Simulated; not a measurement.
# S2O8H4, r2SCAN: a self-consistent calculation at fixed positions

Program: an electronic-structure code (development build), plane waves with its own PAW datasets. The cell is disordered. It was generated, and needn't be a real material.

## Input

Lengths are in Å, energies in eV and positions fractional. Keys for the starting density, mixing and convergence are left out.

```yaml
crystal:
  lattice:
    - [5.299453, 0.461787, 0.238635]
    - [-0.064208, 5.407437, 0.158799]
    - [0.072734, -0.805514, 5.458965]
  atoms:
    - { symbol: S, position: [0.759663, 0.280444, 0.782255] }
    - { symbol: S, position: [0.823611, 0.600878, 0.214479] }
    - { symbol: O, position: [0.474206, 0.666398, 0.876116] }
    - { symbol: O, position: [0.286918, 0.279674, 0.668656] }
    - { symbol: O, position: [0.009854, 0.945618, 0.492045] }
    - { symbol: O, position: [0.989023, 0.983179, 0.030504] }
    - { symbol: O, position: [0.273523, 0.521571, 0.361826] }
    - { symbol: O, position: [0.036535, 0.642752, 0.749192] }
    - { symbol: O, position: [0.330678, 0.88851, 0.215163] }
    - { symbol: O, position: [0.591031, 0.960583, 0.495262] }
    - { symbol: H, position: [0.128602, 0.320426, 0.002857] }
    - { symbol: H, position: [0.575659, 0.309147, 0.417203] }
    - { symbol: H, position: [0.441136, 0.025332, 0.852569] }
    - { symbol: H, position: [0.304696, 0.833195, 0.639522] }
kpoints:
  mp_grid: { grid: [4, 4, 4], shift: [0.0, 0.0, 0.5] }
magnetization:
  spin_polarized: false
scf:
  occupations: { method: fermi_dirac }
  lower_state_search: "off"
hamiltonian:
  pseudopotentials: { kind: paw }
  xc: r2scan
basis:
  ecutwfc: 500
```

## Result

- Free energy: -6375.7881 eV per cell, -455.4134 eV per atom (its zero depends on the PAW datasets)
- Energy extrapolated to zero smearing: -6375.6042 eV per cell
- Valence electrons: 64
- k-points at the start of the run: 32
- Spin: not polarised

Electrons near each atom are the smooth valence density's integral over a sphere (radii in Å: S 1.32, O 0.95, H 0.66). The spheres may overlap, only waves up to 11 Å⁻¹ are summed, and the values aren't ionic charges.

| Atom | Electrons |
|---|---|
| S 1 | 4.63 |
| S 2 | 4.58 |
| O 3 | 5.19 |
| O 4 | 5.19 |
| O 5 | 5.16 |
| O 6 | 5.16 |
| O 7 | 5.16 |
| O 8 | 5.13 |
| O 9 | 5.09 |
| O 10 | 5.21 |
| H 11 | 0.34 |
| H 12 | 0.34 |
| H 13 | 0.35 |
| H 14 | 0.32 |

Long-wave Fourier components of the smooth valence density, as its integral over the cell times exp(-iG·r), in electrons:

| h k l | d, Å | Re | Im |
|---|---|---|---|
| 0 0 1 | 5.473 | -4.71 | 3.89 |
| 0 1 0 | 5.355 | 3.50 | 8.95 |
| 1 0 0 | 5.302 | 2.62 | -7.32 |
| 0 1 -1 | 4.082 | -8.58 | 6.64 |
| 1 1 0 | 3.932 | 3.68 | 3.56 |
| 1 0 1 | 3.915 | 0.63 | 3.41 |
| 1 0 -1 | 3.709 | 3.53 | 2.23 |
| 1 -1 0 | 3.622 | 0.87 | 2.01 |
| 0 1 1 | 3.615 | 2.80 | -1.37 |
| 1 1 -1 | 3.269 | 10.3 | -7.99 |
| 1 -1 1 | 3.200 | 0.91 | -0.74 |
| 1 1 1 | 3.122 | 2.56 | -11.2 |
| 1 -1 -1 | 2.868 | 1.20 | -2.61 |
| 0 0 2 | 2.736 | -1.74 | 2.24 |

This state isn't known to be the ground state.
